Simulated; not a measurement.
# Ru2Si2Gd2, r2SCAN: a self-consistent calculation at fixed positions

Program: an electronic-structure code (development build), plane waves with its own PAW datasets. The cell matches entry 1536480 of the Crystallography Open Database, at 1.008 times its volume per atom.

## Input

Lengths are in Å, energies in eV and positions fractional. Keys for the starting density, mixing and convergence are left out.

```yaml
crystal:
  lattice:
    - [4.183896, 0.0, 0.0]
    - [0.0, 4.183896, 0.0]
    - [0.0, 0.0, 6.603197]
  atoms:
    - { symbol: Ru, position: [0.75, 0.25, 0.0] }
    - { symbol: Ru, position: [0.25, 0.75, 0.0] }
    - { symbol: Si, position: [0.25, 0.25, 0.175] }
    - { symbol: Si, position: [0.75, 0.75, 0.825] }
    - { symbol: Gd, position: [0.25, 0.25, 0.679] }
    - { symbol: Gd, position: [0.75, 0.75, 0.321] }
kpoints:
  mp_grid: { grid: [4, 4, 3], shift: [0.5, 0.5, 0.5] }
magnetization:
  spin_polarized: false
scf:
  occupations: { method: fermi_dirac, width: 0.0536 }
  lower_state_search: standard
hamiltonian:
  pseudopotentials: { kind: paw }
  xc: r2scan
basis:
  ecutwfc: 500
```

## Result

- Free energy: -31740.8890 eV per cell, -5290.1482 eV per atom (its zero depends on the PAW datasets)
- Energy extrapolated to zero smearing: -31740.8564 eV per cell
- Valence electrons: 76
- k-points at the start of the run: 24 (the crystal's symmetry wasn't imposed)
- Spin: not polarised

Electrons near each atom are the smooth valence density's integral over a sphere (radii in Å: Ru 1.40, Si 1.40, Gd 1.40). The spheres may overlap, only waves up to 11 Å⁻¹ are summed, and the values aren't ionic charges.

| Atom | Electrons |
|---|---|
| Ru 1 | 15.58 |
| Ru 2 | 15.58 |
| Si 3 | 3.91 |
| Si 4 | 3.91 |
| Gd 5 | 15.92 |
| Gd 6 | 15.92 |

Long-wave Fourier components of the smooth valence density, as its integral over the cell times exp(-iG·r), in electrons:

| h k l | d, Å | Re | Im |
|---|---|---|---|
| 0 0 1 | 6.603 | 18.1 | 0.00 |
| 0 1 1 | 3.534 | 18.7 | 0.00 |
| 0 1 -1 | 3.534 | -18.7 | 0.00 |
| 1 0 1 | 3.534 | 18.7 | 0.00 |
| 1 0 -1 | 3.534 | -18.7 | 0.00 |
| 0 0 2 | 3.302 | 4.85 | 0.00 |
| 1 1 0 | 2.958 | -3.85 | 0.00 |
| 1 -1 0 | 2.958 | 3.82 | 0.00 |
| 1 1 1 | 2.700 | 25.1 | 0.00 |
| 1 1 -1 | 2.700 | 25.1 | 0.00 |
| 1 -1 1 | 2.700 | -25.1 | 0.00 |
| 1 -1 -1 | 2.700 | -25.1 | 0.00 |
| 0 1 2 | 2.592 | -15.3 | 0.00 |
| 0 1 -2 | 2.592 | 15.3 | 0.00 |

This state isn't known to be the ground state.
